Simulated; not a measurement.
# Ge2Ag2Gd, PBE: a self-consistent calculation at fixed positions

Program: an electronic-structure code (development build), plane waves with its own PAW datasets. The cell is disordered. It was generated, and needn't be a real material.

## Input

Lengths are in Å, energies in eV and positions fractional. Keys for the starting density, mixing and convergence are left out.

```yaml
crystal:
  lattice:
    - [4.674049, -0.577525, 0.281102]
    - [0.355672, 4.664496, 0.735969]
    - [-1.011945, -0.270309, 4.544477]
  atoms:
    - { symbol: Ge, position: [0.26258, 0.216837, 0.587306] }
    - { symbol: Ge, position: [0.196091, 0.901054, 0.991261] }
    - { symbol: Ag, position: [0.778439, 0.167882, 0.772805] }
    - { symbol: Ag, position: [0.572305, 0.634596, 0.887531] }
    - { symbol: Gd, position: [0.944767, 0.704587, 0.445459] }
kpoints:
  mp_grid: { grid: [4, 4, 4], shift: [0.5, 0.5, 0.0] }
magnetization:
  spin_polarized: false
scf:
  occupations: { method: fermi_dirac }
  lower_state_search: "off"
hamiltonian:
  pseudopotentials: { kind: paw }
  xc: pbe
basis:
  ecutwfc: 420
```

## Result

- Free energy: -33095.0785 eV per cell, -6619.0157 eV per atom (its zero depends on the PAW datasets)
- Energy extrapolated to zero smearing: -33094.6603 eV per cell
- Valence electrons: 84
- k-points at the start of the run: 32
- Spin: not polarised

Electrons near each atom are the smooth valence density's integral over a sphere (radii in Å: Ge 1.40, Ag 1.40, Gd 1.40). The spheres may overlap, only waves up to 11 Å⁻¹ are summed, and the values aren't ionic charges.

| Atom | Electrons |
|---|---|
| Ge 1 | 13.19 |
| Ge 2 | 13.32 |
| Ag 3 | 18.41 |
| Ag 4 | 18.32 |
| Gd 5 | 16.05 |

Long-wave Fourier components of the smooth valence density, as its integral over the cell times exp(-iG·r), in electrons:

| h k l | d, Å | Re | Im |
|---|---|---|---|
| 0 1 0 | 4.720 | 5.35 | 6.87 |
| 1 0 0 | 4.663 | 4.76 | 4.38 |
| 0 0 1 | 4.599 | 2.88 | 27.9 |
| 1 0 -1 | 3.546 | -5.28 | 11.6 |
| 0 1 1 | 3.421 | 17.5 | 13.7 |
| 1 -1 0 | 3.360 | 9.79 | -10.4 |
| 1 1 0 | 3.276 | 7.80 | -6.41 |
| 0 1 -1 | 3.179 | -9.66 | 6.80 |
| 1 0 1 | 3.057 | -23.3 | -6.99 |
| 1 -1 -1 | 2.945 | 8.82 | 5.18 |
| 1 1 -1 | 2.737 | 17.5 | -30.1 |
| 1 1 1 | 2.604 | 30.4 | -8.71 |
| 1 -1 1 | 2.529 | -14.4 | 8.64 |
| 0 2 0 | 2.360 | -18.4 | -18.7 |

This state isn't known to be the ground state.
